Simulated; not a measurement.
# MnCl2, a composed functional: a self-consistent calculation at fixed positions

Program: an electronic-structure code (development build), plane waves with its own PAW datasets. The cell matches entry 9009130 of the Crystallography Open Database, at 1.002 times its volume per atom.

## Input

Lengths are in Å, energies in eV and positions fractional. Keys for the starting density, mixing and convergence are left out.

```yaml
crystal:
  lattice:
    - [1.84441517, 1.06487705, 5.82780151]
    - [-1.84441517, 1.06487705, 5.82780151]
    - [0.0, -2.12974409, 5.82780151]
  atoms:
    - { symbol: Mn, position: [0.0, 0.0, 0.0], spin: 4.5 }
    - { symbol: Cl, position: [0.25, 0.25, 0.25], spin: 0.0 }
    - { symbol: Cl, position: [0.75, 0.75, 0.75], spin: 0.0 }
kpoints:
  mp_grid: { grid: [4, 4, 4], shift: [0, 0, 0] }
magnetization:
  spin_polarized: true
scf:
  occupations: { method: fermi_dirac }
hamiltonian:
  pseudopotentials: { kind: paw }
  xc: { exchange: pbe, correlation: pbe, exx: { coeff: 0.245 } }
basis:
  ecutwfc: 420
```

## Result

The hybrid ran on the mesh above. Its free energy and density were then corrected to a 6×6×6 mesh, by adding the change that a PBE run showed between the two meshes.

- Free energy: -6063.5349 eV per cell, -2021.1783 eV per atom (its zero depends on the PAW datasets)
- Valence electrons: 29
- k-points at the start of the run: 13
- Spin: collinear
- Total spin moment of the cell: about 5.0 μB

Electrons near each atom are the smooth valence density's integral over a sphere (radii in Å: Mn 1.40, Cl 1.28). The spheres may overlap, only waves up to 11 Å⁻¹ are summed, and the values aren't ionic charges. The spin moments are the program's own, from other spheres that don't overlap.

| Atom | Electrons | Spin moment, μB |
|---|---|---|
| Mn 1 | 13.77 | 4.54 |
| Cl 2 | 6.26 | 0.08 |
| Cl 3 | 6.26 | 0.08 |

Long-wave Fourier components of the smooth valence density, as its integral over the cell times exp(-iG·r), in electrons:

| h k l | d, Å | Re | Im |
|---|---|---|---|
| 1 1 1 | 5.828 | 13.2 | 0.00 |
| 1 0 0 | 3.143 | 10.5 | 0.00 |
| 0 1 0 | 3.143 | 10.5 | 0.00 |
| 0 0 1 | 3.143 | 10.5 | 0.00 |
| 1 0 1 | 3.001 | 3.23 | 0.00 |
| 0 1 1 | 3.001 | 3.23 | 0.00 |
| 1 1 0 | 3.001 | 3.23 | 0.00 |
| 2 2 2 | 2.914 | 3.42 | 0.00 |
| 2 1 1 | 2.579 | 14.8 | 0.00 |
| 1 2 1 | 2.579 | 14.8 | 0.00 |
| 1 1 2 | 2.579 | 14.8 | 0.00 |
| 2 1 2 | 2.358 | 8.67 | 0.00 |
| 1 2 2 | 2.358 | 8.67 | 0.00 |
| 2 2 1 | 2.358 | 8.67 | 0.00 |

This state isn't known to be the ground state.
